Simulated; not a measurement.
# ErC2, PBE: a self-consistent calculation at fixed positions

Program: an electronic-structure code (development build), plane waves with its own PAW datasets. The cell is a known structure type with other elements put in, at an estimated volume. It was generated, and needn't be a real material.

## Input

Lengths are in Å, energies in eV and positions fractional. Keys for the starting density, mixing and convergence are left out.

```yaml
crystal:
  lattice:
    - [0.0, 3.655066, 0.0]
    - [3.655066, 0.0, 0.0]
    - [1.827533, 1.827533, -3.075559]
  atoms:
    - { symbol: Er, position: [0.0, 0.0, 0.0] }
    - { symbol: C, position: [0.3951, 0.3951, 0.2098] }
    - { symbol: C, position: [0.6049, 0.6049, 0.7902] }
kpoints:
  mp_grid: { grid: [6, 6, 6], shift: [0.0, 0.0, 0.0] }
magnetization:
  spin_polarized: false
scf:
  occupations: { method: fermi_dirac }
  lower_state_search: "off"
hamiltonian:
  pseudopotentials: { kind: paw }
  xc: pbe
basis:
  ecutwfc: 420
```

## Result

- Free energy: -12588.3755 eV per cell, -4196.1252 eV per atom (its zero depends on the PAW datasets)
- Energy extrapolated to zero smearing: -12588.1137 eV per cell
- Valence electrons: 30
- k-points at the start of the run: 30
- Spin: not polarised

Electrons near each atom are the smooth valence density's integral over a sphere (radii in Å: Er 1.40, C 1.06). The spheres may overlap, only waves up to 11 Å⁻¹ are summed, and the values aren't ionic charges.

| Atom | Electrons |
|---|---|
| Er 1 | 20.04 |
| C 2 | 4.24 |
| C 3 | 4.24 |

Long-wave Fourier components of the smooth valence density, as its integral over the cell times exp(-iG·r), in electrons:

| h k l | d, Å | Re | Im |
|---|---|---|---|
| 0 1 0 | 3.142 | 11.1 | 0.00 |
| 0 1 1 | 3.142 | 11.1 | 0.00 |
| 1 0 0 | 3.142 | 11.1 | 0.00 |
| 1 0 1 | 3.142 | 11.1 | 0.00 |
| 0 0 1 | 3.076 | 15.8 | 0.00 |
| 1 1 1 | 2.584 | 17.1 | 0.00 |
| 1 -1 0 | 2.584 | 17.1 | 0.00 |
| 1 1 0 | 1.979 | 10.7 | 0.00 |
| 1 1 2 | 1.979 | 10.7 | 0.00 |
| 1 -1 1 | 1.979 | 10.7 | 0.00 |
| 1 -1 -1 | 1.979 | 10.7 | 0.00 |
| 0 2 1 | 1.827 | 11.1 | 0.00 |
| 2 0 1 | 1.827 | 11.1 | 0.00 |
| 0 1 2 | 1.788 | 9.46 | 0.00 |

This state isn't known to be the ground state.
